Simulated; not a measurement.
# CoF3Tl, PBEsol +U: a self-consistent calculation at fixed positions

Program: an electronic-structure code (development build), plane waves with its own PAW datasets. The cell is a known structure type with other elements put in, at an estimated volume. It was generated, and needn't be a real material.

## Input

Lengths are in Å, energies in eV and positions fractional. Keys for the starting density, mixing and convergence are left out.

```yaml
crystal:
  lattice:
    - [4.21947302, 0.0, 0.0]
    - [0.0, 4.21947302, 0.0]
    - [0.0, 0.0, 4.21947302]
  atoms:
    - { symbol: Co, position: [0.0, 0.0, 0.0], spin: 3.0 }
    - { symbol: F, position: [0.5, 0.0, 0.0] }
    - { symbol: F, position: [0.0, 0.5, 0.0] }
    - { symbol: F, position: [0.0, 0.0, 0.5] }
    - { symbol: Tl, position: [0.5, 0.5, 0.5] }
kpoints:
  mp_grid: { grid: [4, 4, 4], shift: [0.5, 0.5, 0.5] }
magnetization:
  spin_polarized: true
scf:
  occupations: { method: fermi_dirac, width: 0.0863 }
hamiltonian:
  pseudopotentials: { kind: paw }
  xc: pbesol
  hubbard:
    projectors: all-electron-ortho-atomic
    sites: [{ species: Co, l: d, u_eff: 2.99 }]
basis:
  ecutwfc: 420
```

## Result

- Free energy: -18789.3492 eV per cell, -3757.8698 eV per atom (its zero depends on the PAW datasets)
- Energy extrapolated to zero smearing: -18789.3492 eV per cell
- Valence electrons: 51
- k-points at the start of the run: 32 (the crystal's symmetry wasn't imposed)
- Spin: collinear
- Total spin moment of the cell: about 3.0 μB

Electrons near each atom are the smooth valence density's integral over a sphere (radii in Å: Co 1.39, F 0.96, Tl 1.40). The spheres may overlap, only waves up to 11 Å⁻¹ are summed, and the values aren't ionic charges. The spin moments are the program's own, from other spheres that don't overlap.

| Atom | Electrons | Spin moment, μB |
|---|---|---|
| Co 1 | 16.14 | 2.65 |
| F 2 | 6.67 | 0.06 |
| F 3 | 6.67 | 0.06 |
| F 4 | 6.67 | 0.06 |
| Tl 5 | 11.13 | 0.00 |

Eigenvalues of the Hubbard occupation matrices (spin up; spin down):

- Co 1 3d: 1.00 1.00 1.00 1.00 1.00; 0.04 0.09 0.09 1.00 1.00

Long-wave Fourier components of the smooth valence density, as its integral over the cell times exp(-iG·r), in electrons:

| h k l | d, Å | Re | Im |
|---|---|---|---|
| 0 0 1 | 4.220 | 11.2 | 0.00 |
| 0 1 0 | 4.220 | 11.2 | 0.00 |
| 1 0 0 | 4.220 | 11.2 | 0.00 |
| 0 1 1 | 2.984 | 13.8 | 0.00 |
| 0 1 -1 | 2.984 | 13.7 | 0.00 |
| 1 0 1 | 2.984 | 13.8 | 0.00 |
| 1 0 -1 | 2.984 | 13.7 | 0.00 |
| 1 1 0 | 2.984 | 13.8 | 0.00 |
| 1 -1 0 | 2.984 | 13.7 | 0.00 |
| 1 1 1 | 2.436 | -8.62 | 0.00 |
| 1 1 -1 | 2.436 | -8.65 | 0.00 |
| 1 -1 1 | 2.436 | -8.65 | 0.00 |
| 1 -1 -1 | 2.436 | -8.65 | 0.00 |
| 0 0 2 | 2.110 | 26.8 | 0.00 |

This state isn't known to be the ground state.
